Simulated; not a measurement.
# Fe2O2Br2, PBE +U: a self-consistent calculation at fixed positions

Program: an electronic-structure code (development build), plane waves with its own PAW datasets. The cell is a known structure type with other elements put in, then strained and with its atoms displaced. It was generated, and needn't be a real material.

## Input

Lengths are in Å, energies in eV and positions fractional. Keys for the starting density, mixing and convergence are left out.

```yaml
crystal:
  lattice:
    - [3.888869, -0.003715, -0.001572]
    - [-0.003269, 3.427459, -0.012175]
    - [-0.003206, -0.028223, 7.899957]
  atoms:
    - { symbol: Fe, position: [0.000294, 0.486327, 0.091166] }
    - { symbol: Fe, position: [0.485772, 0.026023, 0.906268] }
    - { symbol: O, position: [0.9957, 0.994603, 0.913663] }
    - { symbol: O, position: [0.494795, 0.483114, 0.079701] }
    - { symbol: Br, position: [0.011766, 0.997165, 0.310627] }
    - { symbol: Br, position: [0.486346, 0.512549, 0.710018] }
kpoints:
  mp_grid: { grid: [5, 5, 3], shift: [0.5, 0.5, 0.0] }
magnetization:
  spin_polarized: true
scf:
  occupations: { method: fermi_dirac }
hamiltonian:
  pseudopotentials: { kind: paw }
  xc: pbe
  hubbard:
    projectors: all-electron-ortho-atomic
    sites: [{ species: Fe, l: d, u_eff: 6.36 }]
basis:
  ecutwfc: 420
```

## Result

- Free energy: -15655.9820 eV per cell, -2609.3303 eV per atom (its zero depends on the PAW datasets)
- Energy extrapolated to zero smearing: -15655.9506 eV per cell
- Valence electrons: 58
- k-points at the start of the run: 38
- Spin: collinear
- Total spin moment of the cell: about -1.9 μB

Electrons near each atom are the smooth valence density's integral over a sphere (radii in Å: Fe 1.40, O 0.95, Br 1.40). The spheres may overlap, only waves up to 11 Å⁻¹ are summed, and the values aren't ionic charges. The spin moments are the program's own, from other spheres that don't overlap.

| Atom | Electrons | Spin moment, μB |
|---|---|---|
| Fe 1 | 15.58 | -3.77 |
| Fe 2 | 16.00 | 2.96 |
| O 3 | 5.68 | -0.23 |
| O 4 | 5.71 | -0.27 |
| Br 5 | 6.16 | -0.22 |
| Br 6 | 6.23 | -0.13 |

Long-wave Fourier components of the smooth valence density, as its integral over the cell times exp(-iG·r), in electrons:

| h k l | d, Å | Re | Im |
|---|---|---|---|
| 0 0 1 | 7.900 | 31.2 | 0.67 |
| 0 0 2 | 3.950 | 8.38 | 1.36 |
| 1 0 0 | 3.889 | -0.12 | -1.84 |
| 1 0 -1 | 3.490 | -1.05 | 14.4 |
| 1 0 1 | 3.488 | -0.06 | -16.0 |
| 0 1 0 | 3.427 | 0.02 | -2.99 |
| 0 1 -1 | 3.152 | -0.57 | -13.9 |
| 0 1 1 | 3.136 | -0.56 | 8.35 |
| 1 0 -2 | 2.772 | -0.36 | 9.56 |
| 1 0 2 | 2.770 | 0.99 | -9.74 |
| 0 0 3 | 2.633 | -0.18 | -0.69 |
| 0 1 -2 | 2.598 | -0.62 | -29.3 |
| 0 1 2 | 2.580 | 0.02 | 26.5 |
| 1 -1 0 | 2.574 | -8.04 | -1.86 |

This state isn't known to be the ground state.
